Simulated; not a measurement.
# Cu2Si2Sr, a composed functional: a self-consistent calculation at fixed positions

Program: an electronic-structure code (development build), plane waves with its own PAW datasets. The cell is strained, with displaced atoms. It was generated, and needn't be a real material.

## Input

Lengths are in Å, energies in eV and positions fractional. Keys for the starting density, mixing and convergence are left out.

```yaml
crystal:
  lattice:
    - [-0.03455, 4.120051, -0.018362]
    - [4.19834, -0.03455, -0.015166]
    - [2.09995, 2.064611, -4.957244]
  atoms:
    - { symbol: Cu, position: [0.707213, 0.21913, 0.500244], spin: 1.0 }
    - { symbol: Cu, position: [0.317235, 0.751882, 0.488892], spin: 1.0 }
    - { symbol: Si, position: [0.3588, 0.373315, 0.250834], spin: 0.0 }
    - { symbol: Si, position: [0.598536, 0.595638, 0.764132], spin: 0.0 }
    - { symbol: Sr, position: [0.990595, 0.951447, 0.956144], spin: 0.0 }
kpoints:
  mp_grid: { grid: [3, 3, 2], shift: [0, 0, 0] }
magnetization:
  spin_polarized: true
scf:
  occupations: { method: fermi_dirac, width: 0.0358 }
hamiltonian:
  pseudopotentials: { kind: paw }
  xc: { preset: r2scan0, exx: 0.263 }
basis:
  ecutwfc: 500
```

## Result

The hybrid ran on the mesh above. Its free energy and density were then corrected to a 5×5×4 mesh, by adding the change that an r2SCAN run showed between the two meshes.

- Free energy: -18091.6053 eV per cell, -3618.3211 eV per atom (its zero depends on the PAW datasets)
- Valence electrons: 56
- k-points at the start of the run: 10
- Spin: collinear
- Total spin moment of the cell: about 0.1 μB

Electrons near each atom are the smooth valence density's integral over a sphere (radii in Å: Cu 1.40, Si 1.40, Sr 1.40). The spheres may overlap, only waves up to 11 Å⁻¹ are summed, and the values aren't ionic charges. The spin moments are the program's own, from other spheres that don't overlap.

| Atom | Electrons | Spin moment, μB |
|---|---|---|
| Cu 1 | 18.84 | 0.01 |
| Cu 2 | 18.87 | 0.01 |
| Si 3 | 3.51 | 0.01 |
| Si 4 | 3.58 | 0.01 |
| Sr 5 | 8.19 | 0.01 |

Long-wave Fourier components of the smooth valence density, as its integral over the cell times exp(-iG·r), in electrons:

| h k l | d, Å | Re | Im |
|---|---|---|---|
| 0 0 1 | 4.940 | -27.0 | 0.80 |
| 0 1 1 | 3.874 | 0.31 | 2.92 |
| 0 1 0 | 3.853 | 6.14 | 1.83 |
| 1 0 1 | 3.814 | 12.8 | 1.30 |
| 1 0 0 | 3.790 | -7.55 | 0.85 |
| 1 -1 0 | 2.965 | -21.4 | 3.72 |
| 1 1 1 | 2.916 | -20.9 | 1.72 |
| 0 1 2 | 2.600 | 4.24 | 3.01 |
| 1 0 2 | 2.584 | -3.48 | 2.28 |
| 0 1 -1 | 2.582 | 0.75 | 0.00 |
| 1 0 -1 | 2.561 | 14.4 | -1.75 |
| 1 -1 1 | 2.544 | 29.8 | -3.41 |
| 1 -1 -1 | 2.541 | 28.5 | -7.00 |
| 1 1 2 | 2.524 | 27.0 | 4.90 |

This state isn't known to be the ground state.
